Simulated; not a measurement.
# KMgF3, a composed functional: a self-consistent calculation at fixed positions

Program: an electronic-structure code (development build), plane waves with its own PAW datasets. The cell is a known structure type with other elements put in, at an estimated volume, with no exact symmetry. It was generated, and needn't be a real material.

## Input

Lengths are in Å, energies in eV and positions fractional. Keys for the starting density, mixing and convergence are left out.

```yaml
crystal:
  lattice:
    - [3.96917879, 0.00014064, -0.00380327]
    - [0.00014064, 3.96979721, -0.00051568]
    - [-0.00380327, -0.00051568, 3.96164407]
  atoms:
    - { symbol: K, position: [0.503632, 0.453132, 0.530447] }
    - { symbol: Mg, position: [0.99498, 0.94457, 0.967113] }
    - { symbol: F, position: [0.458793, 0.995879, 0.017265] }
    - { symbol: F, position: [0.97523, 0.461898, 0.990063] }
    - { symbol: F, position: [0.981873, 0.988234, 0.5096] }
kpoints:
  mp_grid: { grid: [5, 5, 5], shift: [0.0, 0.0, 0.0] }
magnetization:
  spin_polarized: false
scf:
  occupations: { method: tetrahedron }
  lower_state_search: "off"
hamiltonian:
  pseudopotentials: { kind: paw }
  xc: { exchange: { rpbe: 0.64, rpw86: 0.36 }, correlation: pbesol }
basis:
  ecutwfc: 420
```

## Result

- Free energy: -5930.0330 eV per cell, -1186.0066 eV per atom (its zero depends on the PAW datasets)
- Valence electrons: 40
- k-points at the start of the run: 63
- Spin: not polarised

Electrons near each atom are the smooth valence density's integral over a sphere (radii in Å: K 1.40, Mg 1.40, F 0.96). The spheres may overlap, only waves up to 11 Å⁻¹ are summed, and the values aren't ionic charges.

| Atom | Electrons |
|---|---|
| K 1 | 7.89 |
| Mg 2 | 10.20 |
| F 3 | 6.78 |
| F 4 | 6.78 |
| F 5 | 6.79 |

Long-wave Fourier components of the smooth valence density, as its integral over the cell times exp(-iG·r), in electrons:

| h k l | d, Å | Re | Im |
|---|---|---|---|
| 0 1 0 | 3.970 | 7.77 | 0.01 |
| 1 0 0 | 3.969 | 7.91 | 0.45 |
| 0 0 1 | 3.962 | 7.72 | 2.90 |
| 1 1 0 | 2.807 | 6.16 | 1.25 |
| 1 -1 0 | 2.807 | 5.87 | -4.23 |
| 1 0 -1 | 2.807 | 6.53 | -2.80 |
| 0 1 -1 | 2.804 | 5.74 | 2.23 |
| 0 1 1 | 2.804 | 5.44 | 2.04 |
| 1 0 1 | 2.801 | 5.91 | 0.69 |
| 1 1 -1 | 2.292 | -10.2 | -5.01 |
| 1 -1 -1 | 2.292 | -11.8 | -4.05 |
| 1 -1 1 | 2.289 | -10.8 | 0.72 |
| 1 1 1 | 2.289 | -11.7 | -0.25 |
| 0 2 0 | 1.985 | 18.3 | 7.94 |

This state isn't known to be the ground state.
